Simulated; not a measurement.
# Ni4Li2Sn2, a composed functional +U: a self-consistent calculation at fixed positions

Program: an electronic-structure code (development build), plane waves with its own PAW datasets. The cell is strained, with displaced atoms. It was generated, and needn't be a real material.

## Input

Lengths are in Å, energies in eV and positions fractional. Keys for the starting density, mixing and convergence are left out.

```yaml
crystal:
  lattice:
    - [-2.983739, -0.000543, 2.986451]
    - [2.982939, -0.004631, 2.985651]
    - [-0.004088, 5.970879, -0.005173]
  atoms:
    - { symbol: Ni, position: [0.036841, 0.501408, 0.223269] }
    - { symbol: Ni, position: [0.519303, 0.962737, 0.772624] }
    - { symbol: Ni, position: [0.110539, 0.43998, 0.740468] }
    - { symbol: Ni, position: [0.498547, 0.067855, 0.276473] }
    - { symbol: Li, position: [0.986872, 0.006446, 0.541863] }
    - { symbol: Li, position: [0.500741, 0.564897, 0.997412] }
    - { symbol: Sn, position: [0.022231, 0.004285, 0.000451] }
    - { symbol: Sn, position: [0.472823, 0.48833, 0.489598] }
kpoints:
  mp_grid: { grid: [4, 4, 3], shift: [0.0, 0.5, 0.0] }
magnetization:
  spin_polarized: false
scf:
  occupations: { method: cold, width: 0.029 }
  lower_state_search: "off"
hamiltonian:
  pseudopotentials: { kind: paw }
  xc: { exchange: { rpw86: 0.71, slater: 0.29 }, correlation: pbe }
  hubbard:
    projectors: all-electron-ortho-atomic
    sites: [{ species: Ni, l: d, u_eff: 5.28 }]
basis:
  ecutwfc: 420
```

## Result

- Free energy: -35724.9213 eV per cell, -4465.6152 eV per atom (its zero depends on the PAW datasets)
- Energy extrapolated to zero smearing: -35724.9216 eV per cell
- Valence electrons: 106
- k-points at the start of the run: 24
- Spin: not polarised

Electrons near each atom are the smooth valence density's integral over a sphere (radii in Å: Ni 1.38, Li 1.40, Sn 1.40). The spheres may overlap, only waves up to 11 Å⁻¹ are summed, and the values aren't ionic charges.

| Atom | Electrons |
|---|---|
| Ni 1 | 17.85 |
| Ni 2 | 17.83 |
| Ni 3 | 18.09 |
| Ni 4 | 17.94 |
| Li 5 | 3.18 |
| Li 6 | 3.36 |
| Sn 7 | 12.59 |
| Sn 8 | 12.78 |

Eigenvalues of the Hubbard occupation matrices (for one spin):

- Ni 1 3d: 0.90 0.92 0.92 0.93 0.93
- Ni 2 3d: 0.91 0.91 0.92 0.92 0.94
- Ni 3 3d: 0.90 0.91 0.92 0.94 0.95
- Ni 4 3d: 0.90 0.91 0.92 0.93 0.94

Long-wave Fourier components of the smooth valence density, as its integral over the cell times exp(-iG·r), in electrons:

| h k l | d, Å | Re | Im |
|---|---|---|---|
| 0 0 1 | 5.971 | 1.52 | 0.17 |
| 1 0 0 | 4.222 | -3.90 | -14.8 |
| 0 1 0 | 4.220 | -0.53 | -8.68 |
| 0 1 -1 | 3.450 | 16.3 | 0.30 |
| 1 0 -1 | 3.447 | 11.9 | 2.10 |
| 1 0 1 | 3.447 | 20.0 | -1.31 |
| 0 1 1 | 3.443 | 8.54 | 6.03 |
| 1 1 0 | 2.986 | -32.9 | 11.5 |
| 0 0 2 | 2.985 | -33.0 | 2.29 |
| 1 -1 0 | 2.983 | -25.3 | 14.9 |
| 1 1 -1 | 2.672 | -6.92 | -3.62 |
| 1 -1 1 | 2.670 | -20.0 | 6.13 |
| 1 1 1 | 2.669 | 4.59 | -5.51 |
| 1 -1 -1 | 2.667 | 16.8 | -5.52 |

This state isn't known to be the ground state.
